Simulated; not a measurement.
# ZrI, a composed functional: a self-consistent calculation at fixed positions

Program: an electronic-structure code (development build), plane waves with its own PAW datasets. The system is an isolated atom, molecule or cluster in a periodic box.

## Input

Lengths are in Å, energies in eV and positions fractional. Keys for the starting density, mixing and convergence are left out.

```yaml
crystal:
  lattice:
    - [13.183872, 0.0, 0.0]
    - [0.0, 9.609394, 0.0]
    - [0.0, 0.0, 11.816447]
  atoms:
    - { symbol: Zr, position: [0.315359, 0.391643, 0.949352] }
    - { symbol: I, position: [0.444022, 0.495076, 0.17878] }
kpoints:
  mp_grid: { grid: [1, 1, 1], shift: [0.0, 0.0, 0.0] }
magnetization:
  spin_polarized: false
scf:
  occupations: { method: fermi_dirac }
  lower_state_search: "off"
hamiltonian:
  pseudopotentials: { kind: paw }
  xc: { exchange: rpbe, correlation: pbe }
basis:
  ecutwfc: 420
```

## Result

- Free energy: -11708.0012 eV per cell, -5854.0006 eV per atom (its zero depends on the PAW datasets)
- Energy extrapolated to zero smearing: -11707.8077 eV per cell
- Valence electrons: 29
- k-points at the start of the run: 1
- Spin: not polarised

Electrons near each atom are the smooth valence density's integral over a sphere (radii in Å: Zr 1.40, I 1.40). The spheres may overlap, only waves up to 11 Å⁻¹ are summed, and the values aren't ionic charges.

| Atom | Electrons |
|---|---|
| Zr 1 | 9.63 |
| I 2 | 15.00 |

Long-wave Fourier components of the smooth valence density, as its integral over the cell times exp(-iG·r), in electrons:

| h k l | d, Å | Re | Im |
|---|---|---|---|
| 1 0 0 | 13.184 | -20.2 | -16.0 |
| 0 0 1 | 11.816 | 17.7 | -11.6 |
| 0 1 0 | 9.609 | -24.5 | -7.19 |
| 1 0 1 | 8.799 | -12.6 | 0.60 |
| 1 0 -1 | 8.799 | -8.49 | -23.8 |
| 1 1 0 | 7.766 | 11.9 | 15.8 |
| 1 -1 0 | 7.766 | 23.9 | 9.63 |
| 0 1 1 | 7.455 | -12.8 | 5.33 |
| 0 1 -1 | 7.455 | -15.7 | -17.8 |
| 2 0 0 | 6.592 | 4.94 | 17.0 |
| 1 1 1 | 6.490 | 5.86 | -1.93 |
| 1 1 -1 | 6.490 | 1.44 | 24.6 |
| 1 -1 1 | 6.490 | 17.3 | -3.95 |
| 1 -1 -1 | 6.490 | 11.5 | 16.6 |

This state isn't known to be the ground state.
